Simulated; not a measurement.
# IrCd2Na3O6, PBE: a self-consistent calculation at fixed positions

Program: an electronic-structure code (development build), plane waves with its own PAW datasets. The cell is a slab in vacuum. It was generated, and needn't be a real material.

## Input

Lengths are in Å, energies in eV and positions fractional. Keys for the starting density, mixing and convergence are left out.

```yaml
crystal:
  lattice:
    - [5.930316, 0.0, 0.0]
    - [-2.722693, -4.812231, 0.0]
    - [0.0, 0.0, 20.81633613]
  atoms:
    - { symbol: Ir, position: [0.197031, 0.279691, 0.55568331] }
    - { symbol: Cd, position: [0.490092, 0.850627, 0.54665265] }
    - { symbol: Cd, position: [0.886638, 0.568759, 0.53186949] }
    - { symbol: Na, position: [0.546957, 0.547655, 0.40880942] }
    - { symbol: Na, position: [0.226556, 0.897003, 0.40833315] }
    - { symbol: Na, position: [0.919581, 0.246591, 0.40877481] }
    - { symbol: O, position: [0.233687, 0.950909, 0.59166686] }
    - { symbol: O, position: [0.485902, 0.181217, 0.47736309] }
    - { symbol: O, position: [0.18701, 0.55206, 0.47920858] }
    - { symbol: O, position: [0.887827, 0.246131, 0.58609449] }
    - { symbol: O, position: [0.860457, 0.953606, 0.48342071] }
    - { symbol: O, position: [0.500458, 0.484525, 0.58714768] }
kpoints:
  mp_grid: { grid: [4, 4, 1], shift: [0.5, 0.0, 0.0] }
magnetization:
  spin_polarized: false
scf:
  occupations: { method: cold, width: 0.1901 }
  lower_state_search: "off"
hamiltonian:
  pseudopotentials: { kind: paw }
  xc: pbe
efield:
  axis: 3
  dipole_correction: true
basis:
  ecutwfc: 420
```

## Result

- Free energy: -36298.9907 eV per cell, -3024.9159 eV per atom (its zero depends on the PAW datasets)
- Energy extrapolated to zero smearing: -36298.9778 eV per cell
- Valence electrons: 120
- k-points at the start of the run: 8
- Spin: not polarised

Electrons near each atom are the smooth valence density's integral over a sphere (radii in Å: Ir 1.40, Cd 1.40, Na 1.40, O 0.95). The spheres may overlap, only waves up to 11 Å⁻¹ are summed, and the values aren't ionic charges.

| Atom | Electrons |
|---|---|
| Ir 1 | 16.53 |
| Cd 2 | 18.88 |
| Cd 3 | 18.81 |
| Na 4 | 8.29 |
| Na 5 | 8.43 |
| Na 6 | 8.47 |
| O 7 | 5.53 |
| O 8 | 5.49 |
| O 9 | 5.64 |
| O 10 | 5.63 |
| O 11 | 5.50 |
| O 12 | 5.76 |

Long-wave Fourier components of the smooth valence density, as its integral over the cell times exp(-iG·r), in electrons:

| h k l | d, Å | Re | Im |
|---|---|---|---|
| 0 0 1 | 20.816 | -110 | 8.21 |
| 0 0 2 | 10.408 | 81.6 | -16.3 |
| 0 0 3 | 6.939 | -45.2 | 23.4 |
| 0 0 4 | 5.204 | 10.3 | -28.6 |
| 1 0 0 | 5.162 | 0.31 | -7.78 |
| 1 0 1 | 5.010 | 1.91 | 5.09 |
| 1 0 -1 | 5.010 | -2.96 | 7.72 |
| 1 -1 0 | 4.935 | -5.76 | 4.55 |
| 0 1 0 | 4.812 | -6.37 | 0.73 |
| 1 -1 1 | 4.801 | 4.28 | -4.28 |
| 1 -1 -1 | 4.801 | 7.73 | -4.16 |
| 0 1 1 | 4.689 | 6.79 | -2.10 |
| 0 1 -1 | 4.689 | 5.67 | -1.03 |
| 1 0 2 | 4.624 | -2.92 | -0.47 |

This state isn't known to be the ground state.
